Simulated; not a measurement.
# TmPd2Si2, PBE: a self-consistent calculation at fixed positions

Program: an electronic-structure code (development build), plane waves with its own PAW datasets. The cell is strained, with displaced atoms. It was generated, and needn't be a real material.

## Input

Lengths are in Å, energies in eV and positions fractional. Keys for the starting density, mixing and convergence are left out.

```yaml
crystal:
  lattice:
    - [-0.021693, 4.19914, -0.047481]
    - [4.185049, -0.021693, 0.0138]
    - [2.065039, 2.145972, -4.959954]
  atoms:
    - { symbol: Tm, position: [0.994917, 0.007391, 0.998407] }
    - { symbol: Pd, position: [0.759667, 0.24582, 0.496952] }
    - { symbol: Pd, position: [0.251601, 0.741254, 0.500566] }
    - { symbol: Si, position: [0.376166, 0.373519, 0.254555] }
    - { symbol: Si, position: [0.632988, 0.615888, 0.74798] }
kpoints:
  mp_grid: { grid: [5, 5, 4], shift: [0.5, 0.5, 0.5] }
magnetization:
  spin_polarized: false
scf:
  occupations: { method: fermi_dirac }
  lower_state_search: "off"
hamiltonian:
  pseudopotentials: { kind: paw }
  xc: pbe
basis:
  ecutwfc: 420
```

## Result

- Free energy: -28132.9358 eV per cell, -5626.5872 eV per atom (its zero depends on the PAW datasets)
- Energy extrapolated to zero smearing: -28132.7137 eV per cell
- Valence electrons: 67
- k-points at the start of the run: 50
- Spin: not polarised

Electrons near each atom are the smooth valence density's integral over a sphere (radii in Å: Tm 1.40, Pd 1.40, Si 1.40). The spheres may overlap, only waves up to 11 Å⁻¹ are summed, and the values aren't ionic charges.

| Atom | Electrons |
|---|---|
| Tm 1 | 20.83 |
| Pd 2 | 17.59 |
| Pd 3 | 17.59 |
| Si 4 | 3.68 |
| Si 5 | 3.65 |

Long-wave Fourier components of the smooth valence density, as its integral over the cell times exp(-iG·r), in electrons:

| h k l | d, Å | Re | Im |
|---|---|---|---|
| 0 0 1 | 4.942 | -10.9 | -0.04 |
| 1 0 1 | 3.896 | 14.8 | 0.87 |
| 0 1 0 | 3.863 | 14.7 | -0.94 |
| 0 1 1 | 3.845 | 15.4 | -0.71 |
| 1 0 0 | 3.833 | 15.9 | 0.62 |
| 1 -1 0 | 2.979 | -5.38 | 2.87 |
| 1 1 1 | 2.949 | -5.36 | -0.38 |
| 1 0 2 | 2.621 | 15.5 | 0.71 |
| 0 1 -1 | 2.597 | 15.8 | -0.76 |
| 0 1 2 | 2.581 | 15.4 | -0.36 |
| 1 -1 1 | 2.575 | 34.5 | -0.13 |
| 1 0 -1 | 2.564 | 14.4 | 0.33 |
| 1 1 2 | 2.545 | 34.1 | 0.50 |
| 1 -1 -1 | 2.528 | 33.8 | -0.70 |

This state isn't known to be the ground state.
